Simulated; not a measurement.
# GaO2Cu, LDA: a self-consistent calculation at fixed positions

Program: an electronic-structure code (development build), plane waves with its own PAW datasets. The cell is disordered. It was generated, and needn't be a real material.

## Input

Lengths are in Å, energies in eV and positions fractional. Keys for the starting density, mixing and convergence are left out.

```yaml
crystal:
  lattice:
    - [3.355275, -0.231015, 0.066113]
    - [-0.033241, 3.594691, -0.845446]
    - [1.154671, -0.104117, 4.343263]
  atoms:
    - { symbol: Ga, position: [0.91649, 0.173488, 0.975368] }
    - { symbol: O, position: [0.549334, 0.700701, 0.139481] }
    - { symbol: O, position: [0.523027, 0.004778, 0.604699] }
    - { symbol: Cu, position: [0.007689, 0.548257, 0.528244] }
kpoints:
  mp_grid: { grid: [6, 5, 4], shift: [0.5, 0.5, 0.5] }
magnetization:
  spin_polarized: false
scf:
  occupations: { method: cold, width: 0.1078 }
  lower_state_search: "off"
hamiltonian:
  pseudopotentials: { kind: paw }
  xc: lda
basis:
  ecutwfc: 420
```

## Result

- Free energy: -11368.0107 eV per cell, -2842.0027 eV per atom (its zero depends on the PAW datasets)
- Energy extrapolated to zero smearing: -11368.0101 eV per cell
- Valence electrons: 44
- k-points at the start of the run: 60
- Spin: not polarised

Electrons near each atom are the smooth valence density's integral over a sphere (radii in Å: Ga 1.40, O 0.95, Cu 1.40). The spheres may overlap, only waves up to 11 Å⁻¹ are summed, and the values aren't ionic charges.

| Atom | Electrons |
|---|---|
| Ga 1 | 11.79 |
| O 2 | 5.39 |
| O 3 | 5.36 |
| Cu 4 | 18.19 |

Long-wave Fourier components of the smooth valence density, as the integral over the cell of the density times exp(-iG·r), in electrons:

| h k l | d, Å | Re | Im |
|---|---|---|---|
| 0 0 1 | 4.200 | -6.54 | 3.71 |
| 0 1 0 | 3.579 | -7.00 | 0.45 |
| 1 0 0 | 3.232 | 14.1 | 6.02 |
| 0 1 -1 | 3.106 | 9.74 | -11.4 |
| 1 0 1 | 2.972 | -5.76 | 9.71 |
| 1 -1 1 | 2.516 | 18.2 | 6.67 |
| 0 1 1 | 2.456 | 15.5 | -6.90 |
| 1 -1 0 | 2.415 | -14.4 | 8.02 |
| 1 1 0 | 2.383 | -9.04 | -2.80 |
| 1 0 -1 | 2.285 | -5.27 | 1.03 |
| 1 1 1 | 2.110 | 16.6 | -13.2 |
| 0 0 2 | 2.100 | 18.2 | -8.01 |
| 1 1 -1 | 2.038 | 21.7 | -7.23 |
| 0 1 -2 | 2.030 | -12.2 | -6.11 |

This state isn't known to be the ground state.
